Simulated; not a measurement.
# Ni6Sn2, r2SCAN: a self-consistent calculation at fixed positions

Program: an electronic-structure code (development build), plane waves with its own PAW datasets. The cell is a known structure type with other elements put in, at an estimated volume. It was generated, and needn't be a real material.

## Input

Lengths are in Å, energies in eV and positions fractional. Keys for the starting density, mixing and convergence are left out.

```yaml
crystal:
  lattice:
    - [5.29085446, 0.0, 0.0]
    - [0.0, 4.1632949, 0.0]
    - [0.0, 0.0, 4.56806028]
  atoms:
    - { symbol: Ni, position: [0.0, 0.5, 0.667] }
    - { symbol: Ni, position: [0.5, 0.0, 0.333] }
    - { symbol: Sn, position: [0.0, 0.0, 0.333] }
    - { symbol: Sn, position: [0.5, 0.5, 0.667] }
    - { symbol: Ni, position: [0.25, 0.0, 0.833] }
    - { symbol: Ni, position: [0.75, 0.0, 0.833] }
    - { symbol: Ni, position: [0.75, 0.5, 0.167] }
    - { symbol: Ni, position: [0.25, 0.5, 0.167] }
kpoints:
  mp_grid: { grid: [4, 4, 4], shift: [0.5, 0.0, 0.0] }
magnetization:
  spin_polarized: false
scf:
  occupations: { method: gaussian, width: 0.0148 }
  lower_state_search: "off"
hamiltonian:
  pseudopotentials: { kind: paw }
  xc: r2scan
basis:
  ecutwfc: 500
```

## Result

- Free energy: -47149.8626 eV per cell, -5893.7328 eV per atom (its zero depends on the PAW datasets)
- Energy extrapolated to zero smearing: -47149.8626 eV per cell
- Valence electrons: 136
- k-points at the start of the run: 18
- Spin: not polarised

Electrons near each atom are the smooth valence density's integral over a sphere (radii in Å: Ni 1.38, Sn 1.40). The spheres may overlap, only waves up to 11 Å⁻¹ are summed, and the values aren't ionic charges.

| Atom | Electrons |
|---|---|
| Ni 1 | 17.93 |
| Ni 2 | 17.93 |
| Sn 3 | 12.71 |
| Sn 4 | 12.71 |
| Ni 5 | 17.93 |
| Ni 6 | 17.93 |
| Ni 7 | 17.93 |
| Ni 8 | 17.93 |

Long-wave Fourier components of the smooth valence density, as the integral over the cell of the density times exp(-iG·r), in electrons:

| h k l | d, Å | Re | Im |
|---|---|---|---|
| 0 0 1 | 4.568 | 5.09 | 0.00 |
| 1 0 1 | 3.458 | 0.00 | 9.38 |
| 1 0 -1 | 3.458 | 0.00 | -9.38 |
| 1 1 0 | 3.272 | -10.9 | 0.00 |
| 1 -1 0 | 3.272 | -10.9 | 0.00 |
| 0 1 1 | 3.077 | 0.00 | 9.56 |
| 0 1 -1 | 3.077 | 0.00 | -9.56 |
| 1 1 1 | 2.660 | 5.53 | 0.00 |
| 1 1 -1 | 2.660 | 5.53 | 0.00 |
| 1 -1 1 | 2.660 | 5.53 | 0.00 |
| 1 -1 -1 | 2.660 | 5.53 | 0.00 |
| 2 0 0 | 2.645 | -11.0 | 0.00 |
| 2 0 1 | 2.289 | -41.0 | 0.00 |
| 2 0 -1 | 2.289 | -41.0 | 0.00 |

This state isn't known to be the ground state. Spin polarisation was switched off, and a magnetic state may lie much lower.
